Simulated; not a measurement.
# Pb6U2, PBE: a self-consistent calculation at fixed positions

Program: an electronic-structure code (development build), plane waves with its own PAW datasets. The cell matches entry 1538056 of the Crystallography Open Database, at 1.028 times its volume per atom.

## Input

Lengths are in Å, energies in eV and positions fractional. Keys for the starting density, mixing and convergence are left out.

```yaml
crystal:
  lattice:
    - [4.82752853, 0.0, 0.0]
    - [0.0, 9.65505706, 0.0]
    - [0.0, 0.0, 4.82752853]
  atoms:
    - { symbol: Pb, position: [0.0, 0.25, 0.5] }
    - { symbol: Pb, position: [0.0, 0.75, 0.5] }
    - { symbol: Pb, position: [0.5, 0.0, 0.5] }
    - { symbol: Pb, position: [0.5, 0.5, 0.5] }
    - { symbol: Pb, position: [0.5, 0.25, 0.0] }
    - { symbol: Pb, position: [0.5, 0.75, 0.0] }
    - { symbol: U, position: [0.0, 0.0, 0.0] }
    - { symbol: U, position: [0.0, 0.5, 0.0] }
kpoints:
  mp_grid: { grid: [4, 2, 4], shift: [0.0, 0.0, 0.0] }
magnetization:
  spin_polarized: true
scf:
  occupations: { method: fermi_dirac }
hamiltonian:
  pseudopotentials: { kind: paw }
  xc: pbe
basis:
  ecutwfc: 420
```

## Result

- Free energy: -99618.8263 eV per cell, -12452.3533 eV per atom (its zero depends on the PAW datasets)
- Energy extrapolated to zero smearing: -99618.5801 eV per cell
- Valence electrons: 112
- k-points at the start of the run: 20 (the crystal's symmetry wasn't imposed)
- Spin: collinear
- Total spin moment of the cell: about 0.0 μB

Electrons near each atom are the smooth valence density's integral over a sphere (radii in Å: Pb 1.40, U 1.40). The spheres may overlap, only waves up to 11 Å⁻¹ are summed, and the values aren't ionic charges. The spin moments are the program's own, from other spheres that don't overlap.

| Atom | Electrons | Spin moment, μB |
|---|---|---|
| Pb 1 | 12.09 | 0.00 |
| Pb 2 | 12.09 | 0.00 |
| Pb 3 | 12.09 | -0.01 |
| Pb 4 | 12.09 | 0.01 |
| Pb 5 | 12.09 | 0.00 |
| Pb 6 | 12.09 | 0.00 |
| U 7 | 10.87 | -2.56 |
| U 8 | 10.87 | 2.56 |

Long-wave Fourier components of the smooth valence density, as the integral over the cell of the density times exp(-iG·r), in electrons:

| h k l | d, Å | Re | Im |
|---|---|---|---|
| 0 0 1 | 4.827 | -2.48 | 0.00 |
| 0 2 0 | 4.827 | -2.50 | 0.00 |
| 1 0 0 | 4.827 | -2.48 | 0.00 |
| 0 2 1 | 3.414 | -3.82 | 0.00 |
| 0 2 -1 | 3.414 | -3.82 | 0.00 |
| 1 0 1 | 3.414 | -3.82 | 0.00 |
| 1 0 -1 | 3.414 | -3.82 | 0.00 |
| 1 2 0 | 3.414 | -3.82 | 0.00 |
| 1 -2 0 | 3.414 | -3.82 | 0.00 |
| 1 2 1 | 2.787 | 51.0 | 0.00 |
| 1 2 -1 | 2.787 | 51.0 | 0.00 |
| 1 -2 1 | 2.787 | 51.0 | 0.00 |
| 1 -2 -1 | 2.787 | 51.0 | 0.00 |
| 0 0 2 | 2.414 | 41.6 | 0.00 |

This state isn't known to be the ground state. An open f shell has many self-consistent states, and a run often ends in a higher one.
